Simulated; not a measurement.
# Mo2Pt4, r2SCAN: a self-consistent calculation at fixed positions

Program: an electronic-structure code (development build), plane waves with its own PAW datasets. The cell is strained, with displaced atoms. It was generated, and needn't be a real material.

## Input

Lengths are in Å, energies in eV and positions fractional. Keys for the starting density, mixing and convergence are left out.

```yaml
crystal:
  lattice:
    - [2.63406, -0.117185, 3.887071]
    - [1.409839, -4.251833, -1.885388]
    - [1.23262, 4.250786, -2.007578]
  atoms:
    - { symbol: Mo, position: [0.989086, 0.974914, 0.016244] }
    - { symbol: Mo, position: [0.475465, 0.469332, 0.483413] }
    - { symbol: Pt, position: [0.484837, 0.169384, 0.834085] }
    - { symbol: Pt, position: [0.021675, 0.67658, 0.350355] }
    - { symbol: Pt, position: [0.003773, 0.291365, 0.613104] }
    - { symbol: Pt, position: [0.476434, 0.849749, 0.169823] }
kpoints:
  mp_grid: { grid: [4, 5, 5], shift: [0.0, 0.5, 0.0] }
magnetization:
  spin_polarized: false
scf:
  occupations: { method: gaussian, width: 0.0372 }
  lower_state_search: "off"
hamiltonian:
  pseudopotentials: { kind: paw }
  xc: r2scan
basis:
  ecutwfc: 500
```

## Result

- Free energy: -60082.8915 eV per cell, -10013.8153 eV per atom (its zero depends on the PAW datasets)
- Energy extrapolated to zero smearing: -60082.8897 eV per cell
- Valence electrons: 100
- k-points at the start of the run: 51
- Spin: not polarised

Electrons near each atom are the smooth valence density's integral over a sphere (radii in Å: Mo 1.40, Pt 1.40). The spheres may overlap, only waves up to 11 Å⁻¹ are summed, and the values aren't ionic charges.

| Atom | Electrons |
|---|---|
| Mo 1 | 12.98 |
| Mo 2 | 12.93 |
| Pt 3 | 17.37 |
| Pt 4 | 17.41 |
| Pt 5 | 17.50 |
| Pt 6 | 17.45 |

Long-wave Fourier components of the smooth valence density, as its integral over the cell times exp(-iG·r), in electrons:

| h k l | d, Å | Re | Im |
|---|---|---|---|
| 1 0 0 | 4.358 | 0.18 | -6.53 |
| 0 1 -1 | 4.247 | -5.35 | 4.31 |
| 0 1 0 | 3.917 | 4.95 | -2.17 |
| 0 0 1 | 3.856 | -4.71 | -4.20 |
| 1 0 -1 | 3.576 | -9.32 | 3.54 |
| 1 -1 0 | 3.497 | -5.65 | -1.86 |
| 1 1 -1 | 3.124 | -0.29 | 2.50 |
| 1 -1 1 | 2.965 | 0.79 | 0.18 |
| 1 1 0 | 2.549 | -2.84 | 2.91 |
| 1 0 1 | 2.488 | -9.91 | -0.15 |
| 0 2 -1 | 2.397 | -0.25 | 3.99 |
| 0 1 -2 | 2.356 | -1.17 | 0.70 |
| 1 -1 -1 | 2.329 | -1.14 | -6.75 |
| 1 1 -2 | 2.322 | 42.0 | 1.21 |

This state isn't known to be the ground state.
